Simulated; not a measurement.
# Sr4Pd4In2, r2SCAN: a self-consistent calculation at fixed positions

Program: an electronic-structure code (development build), plane waves with its own PAW datasets. The cell is a known structure type with other elements put in, then strained and with its atoms displaced. It was generated, and needn't be a real material.

## Input

Lengths are in Å, energies in eV and positions fractional. Keys for the starting density, mixing and convergence are left out.

```yaml
crystal:
  lattice:
    - [-5.499017, -0.021555, 3.291394]
    - [5.390581, 0.072504, 3.104538]
    - [0.016149, 8.193557, 3.263647]
  atoms:
    - { symbol: Sr, position: [0.329774, 0.64591, 0.080172] }
    - { symbol: Sr, position: [0.756364, 0.418464, 0.885033] }
    - { symbol: Sr, position: [0.393334, 0.570346, 0.605859] }
    - { symbol: Sr, position: [0.17594, 0.995988, 0.386274] }
    - { symbol: Pd, position: [0.759104, 0.052697, 0.251868] }
    - { symbol: Pd, position: [0.324945, 0.006078, 0.763576] }
    - { symbol: Pd, position: [0.795133, 0.948708, 0.73626] }
    - { symbol: Pd, position: [0.756801, 0.568332, 0.257674] }
    - { symbol: In, position: [0.017032, 0.991366, 0.008697] }
    - { symbol: In, position: [0.767221, 0.264759, 0.487419] }
kpoints:
  mp_grid: { grid: [4, 4, 3], shift: [0.0, 0.0, 0.0] }
magnetization:
  spin_polarized: false
scf:
  occupations: { method: fermi_dirac, width: 0.0552 }
  lower_state_search: "off"
hamiltonian:
  pseudopotentials: { kind: paw }
  xc: r2scan
basis:
  ecutwfc: 500
```

## Result

- Free energy: -53393.2115 eV per cell, -5339.3211 eV per atom (its zero depends on the PAW datasets)
- Energy extrapolated to zero smearing: -53393.1797 eV per cell
- Valence electrons: 138
- k-points at the start of the run: 26
- Spin: not polarised

Electrons near each atom are the smooth valence density's integral over a sphere (radii in Å: Sr 1.40, Pd 1.40, In 1.40). The spheres may overlap, only waves up to 11 Å⁻¹ are summed, and the values aren't ionic charges.

| Atom | Electrons |
|---|---|
| Sr 1 | 7.99 |
| Sr 2 | 7.98 |
| Sr 3 | 7.99 |
| Sr 4 | 7.98 |
| Pd 5 | 17.25 |
| Pd 6 | 17.25 |
| Pd 7 | 17.21 |
| Pd 8 | 17.32 |
| In 9 | 11.60 |
| In 10 | 11.59 |

Long-wave Fourier components of the smooth valence density, as its integral over the cell times exp(-iG·r), in electrons:

| h k l | d, Å | Re | Im |
|---|---|---|---|
| 0 0 1 | 8.166 | -0.29 | -0.46 |
| 1 -1 0 | 5.442 | 3.49 | -1.94 |
| 1 0 1 | 5.303 | 29.1 | -15.6 |
| 1 0 0 | 5.286 | 4.90 | 31.6 |
| 0 1 1 | 5.189 | 2.80 | 28.5 |
| 0 1 0 | 5.119 | 30.4 | 1.28 |
| 1 -1 -1 | 4.566 | 8.06 | -2.43 |
| 1 -1 1 | 4.492 | 9.67 | -2.64 |
| 0 0 2 | 4.083 | -31.0 | 3.18 |
| 1 0 2 | 3.913 | 1.45 | -17.0 |
| 1 0 -1 | 3.892 | -13.2 | 1.15 |
| 0 1 2 | 3.890 | -10.9 | -3.75 |
| 0 1 -1 | 3.802 | 3.82 | -8.30 |
| 1 -1 -2 | 3.294 | -25.5 | 6.64 |

This state isn't known to be the ground state.
